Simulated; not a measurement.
# Re3Ti2Cu, r2SCAN: a self-consistent calculation at fixed positions

Program: an electronic-structure code (development build), plane waves with its own PAW datasets. The cell is a known structure type with other elements put in, at an estimated volume. It was generated, and needn't be a real material.

## Input

Lengths are in Å, energies in eV and positions fractional. Keys for the starting density, mixing and convergence are left out.

```yaml
crystal:
  lattice:
    - [3.395942, 0.0, 0.0]
    - [0.0, 3.395942, 0.0]
    - [0.0, 0.0, 7.48158]
  atoms:
    - { symbol: Re, position: [0.0, 0.5, 0.3835] }
    - { symbol: Re, position: [0.5, 0.0, 0.6165] }
    - { symbol: Ti, position: [0.0, 0.5, 0.7315] }
    - { symbol: Ti, position: [0.5, 0.0, 0.2685] }
    - { symbol: Re, position: [0.5, 0.5, 0.0] }
    - { symbol: Cu, position: [0.0, 0.0, 0.0] }
kpoints:
  mp_grid: { grid: [5, 5, 3], shift: [0.0, 0.0, 0.5] }
magnetization:
  spin_polarized: false
scf:
  occupations: { method: fermi_dirac }
  lower_state_search: "off"
hamiltonian:
  pseudopotentials: { kind: paw }
  xc: r2scan
basis:
  ecutwfc: 500
```

## Result

- Free energy: -44279.0570 eV per cell, -7379.8428 eV per atom (its zero depends on the PAW datasets)
- Energy extrapolated to zero smearing: -44278.9844 eV per cell
- Valence electrons: 88
- k-points at the start of the run: 12
- Spin: not polarised

Electrons near each atom are the smooth valence density's integral over a sphere (radii in Å: Re 1.40, Ti 1.40, Cu 1.40). The spheres may overlap, only waves up to 11 Å⁻¹ are summed, and the values aren't ionic charges.

| Atom | Electrons |
|---|---|
| Re 1 | 13.76 |
| Re 2 | 13.76 |
| Ti 3 | 11.66 |
| Ti 4 | 11.66 |
| Re 5 | 13.89 |
| Cu 6 | 19.44 |

Long-wave Fourier components of the smooth valence density, as its integral over the cell times exp(-iG·r), in electrons:

| h k l | d, Å | Re | Im |
|---|---|---|---|
| 0 0 1 | 7.482 | 8.98 | 0.00 |
| 0 0 2 | 3.741 | 11.5 | 0.00 |
| 0 1 0 | 3.396 | 6.05 | 0.00 |
| 1 0 0 | 3.396 | 6.05 | 0.00 |
| 0 1 1 | 3.092 | 6.24 | -3.57 |
| 0 1 -1 | 3.092 | 6.24 | 3.57 |
| 1 0 1 | 3.092 | 6.24 | 3.57 |
| 1 0 -1 | 3.092 | 6.24 | -3.57 |
| 0 1 2 | 2.514 | 6.69 | -10.3 |
| 0 1 -2 | 2.514 | 6.69 | 10.3 |
| 1 0 2 | 2.514 | 6.69 | 10.3 |
| 1 0 -2 | 2.514 | 6.69 | -10.3 |
| 0 0 3 | 2.494 | 31.7 | 0.00 |
| 1 1 0 | 2.401 | -5.16 | 0.00 |

This state isn't known to be the ground state.
